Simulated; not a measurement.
# Ba2Ti2O6, r2SCAN +U: a self-consistent calculation at fixed positions

Program: an electronic-structure code (development build), plane waves with its own PAW datasets. The cell matches entry 9015236 of the Crystallography Open Database, at 1.040 times its volume per atom.

## Input

Lengths are in Å, energies in eV and positions fractional. Keys for the starting density, mixing and convergence are left out.

```yaml
crystal:
  lattice:
    - [4.05642676, 0.0, 0.0]
    - [0.02222811, 8.11281299, 0.0]
    - [0.01111405, 0.01108366, 4.05639637]
  atoms:
    - { symbol: Ba, position: [0.0, 0.0, 0.0] }
    - { symbol: Ba, position: [0.0, 0.5, 0.0] }
    - { symbol: Ti, position: [0.4853, 0.24265, 0.4853] }
    - { symbol: Ti, position: [0.4853, 0.74265, 0.4853] }
    - { symbol: O, position: [0.5088, 0.2544, 0.0185] }
    - { symbol: O, position: [0.5088, 0.7544, 0.0185] }
    - { symbol: O, position: [0.0185, 0.2544, 0.5088] }
    - { symbol: O, position: [0.0185, 0.7544, 0.5088] }
    - { symbol: O, position: [0.5088, 0.00925, 0.5088] }
    - { symbol: O, position: [0.5088, 0.50925, 0.5088] }
kpoints:
  mp_grid: { grid: [5, 3, 5], shift: [0.5, 0.0, 0.5] }
magnetization:
  spin_polarized: false
scf:
  occupations: { method: fermi_dirac }
hamiltonian:
  pseudopotentials: { kind: paw }
  xc: r2scan
  hubbard:
    projectors: all-electron-ortho-atomic
    sites: [{ species: Ti, l: d, u_eff: 4.66 }]
basis:
  ecutwfc: 500
```

## Result

- Free energy: -20359.7352 eV per cell, -2035.9735 eV per atom (its zero depends on the PAW datasets)
- Energy extrapolated to zero smearing: -20359.7352 eV per cell
- Valence electrons: 80
- k-points at the start of the run: 24
- Spin: not polarised

Electrons near each atom are the smooth valence density's integral over a sphere (radii in Å: Ba 1.40, Ti 1.40, O 0.95). The spheres may overlap, only waves up to 11 Å⁻¹ are summed, and the values aren't ionic charges.

| Atom | Electrons |
|---|---|
| Ba 1 | 7.41 |
| Ba 2 | 7.41 |
| Ti 3 | 11.56 |
| Ti 4 | 11.56 |
| O 5 | 5.76 |
| O 6 | 5.76 |
| O 7 | 5.76 |
| O 8 | 5.76 |
| O 9 | 5.76 |
| O 10 | 5.76 |

Eigenvalues of the Hubbard occupation matrices (for one spin):

- Ti 3 3d: 0.16 0.16 0.16 0.28 0.28
- Ti 4 3d: 0.16 0.16 0.16 0.28 0.28

Long-wave Fourier components of the smooth valence density, as its integral over the cell times exp(-iG·r), in electrons:

| h k l | d, Å | Re | Im |
|---|---|---|---|
| 1 0 0 | 4.056 | -16.9 | -1.68 |
| 0 0 1 | 4.056 | -16.9 | -1.68 |
| 0 2 0 | 4.056 | -16.9 | -1.68 |
| 1 0 1 | 2.872 | 11.0 | 4.66 |
| 0 2 1 | 2.872 | 11.0 | 4.66 |
| 1 2 0 | 2.872 | 11.0 | 4.66 |
| 1 0 -1 | 2.864 | 11.0 | 0.00 |
| 1 -2 0 | 2.864 | 11.0 | 0.00 |
| 0 2 -1 | 2.864 | 11.0 | 0.00 |
| 1 2 1 | 2.348 | 14.6 | -8.29 |
| 1 2 -1 | 2.340 | 14.6 | -2.77 |
| 1 -2 -1 | 2.340 | 14.6 | 2.77 |
| 1 -2 1 | 2.340 | 14.6 | -2.77 |
| 2 0 0 | 2.028 | 29.9 | -1.10 |

This state isn't known to be the ground state.
